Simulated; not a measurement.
# SrSnHGa, Hartree-Fock: a self-consistent calculation at fixed positions

Program: an electronic-structure code (development build), plane waves with its own PAW datasets. The cell matches entry 4124022 of the Crystallography Open Database, at 1.032 times its volume per atom.

## Input

Lengths are in Å, energies in eV and positions fractional. Keys for the starting density, mixing and convergence are left out.

```yaml
crystal:
  lattice:
    - [4.530728, 0.0, 0.0]
    - [-2.265364, 3.923731, 0.0]
    - [0.0, 0.0, 5.246585]
  atoms:
    - { symbol: Sr, position: [0.0, 0.0, 0.0] }
    - { symbol: Sn, position: [0.3333, 0.6667, 0.4521] }
    - { symbol: H, position: [0.6667, 0.3333, 0.9366] }
    - { symbol: Ga, position: [0.6667, 0.3333, 0.6006] }
kpoints:
  mp_grid: { grid: [3, 3, 2], shift: [0, 0, 0] }
magnetization:
  spin_polarized: false
scf:
  occupations: { method: fermi_dirac }
hamiltonian:
  pseudopotentials: { kind: paw }
  xc: hf
basis:
  ecutwfc: 420
```

## Result

The hybrid ran on the mesh above. Its free energy and density were then corrected to a 5×5×4 mesh, by adding the change that a PBE run showed between the two meshes.

- Free energy: -13229.5340 eV per cell, -3307.3835 eV per atom (its zero depends on the PAW datasets)
- Valence electrons: 38
- k-points at the start of the run: 8
- Spin: not polarised

Electrons near each atom are the smooth valence density's integral over a sphere (radii in Å: Sr 1.40, Sn 1.40, H 0.66, Ga 1.40). The spheres may overlap, only waves up to 11 Å⁻¹ are summed, and the values aren't ionic charges.

| Atom | Electrons |
|---|---|
| Sr 1 | 7.91 |
| Sn 2 | 12.35 |
| H 3 | 0.69 |
| Ga 4 | 11.99 |

Long-wave Fourier components of the smooth valence density, as its integral over the cell times exp(-iG·r), in electrons:

| h k l | d, Å | Re | Im |
|---|---|---|---|
| 0 0 1 | 5.247 | -12.0 | 3.60 |
| 1 0 0 | 3.924 | -4.74 | 0.93 |
| 0 1 0 | 3.924 | -4.74 | -0.93 |
| 1 -1 0 | 3.924 | -4.75 | -0.93 |
| 1 0 1 | 3.142 | 5.00 | -0.48 |
| 1 0 -1 | 3.142 | 19.5 | 2.73 |
| 0 1 1 | 3.142 | 19.5 | -2.73 |
| 0 1 -1 | 3.142 | 5.00 | 0.48 |
| 1 -1 1 | 3.142 | 19.5 | -2.73 |
| 1 -1 -1 | 3.142 | 5.02 | 0.48 |
| 0 0 2 | 2.623 | 12.8 | -3.60 |
| 1 1 0 | 2.265 | 17.3 | 0.00 |
| 2 -1 0 | 2.265 | 17.3 | 0.00 |
| 1 -2 0 | 2.265 | 17.3 | 0.00 |

This state isn't known to be the ground state.
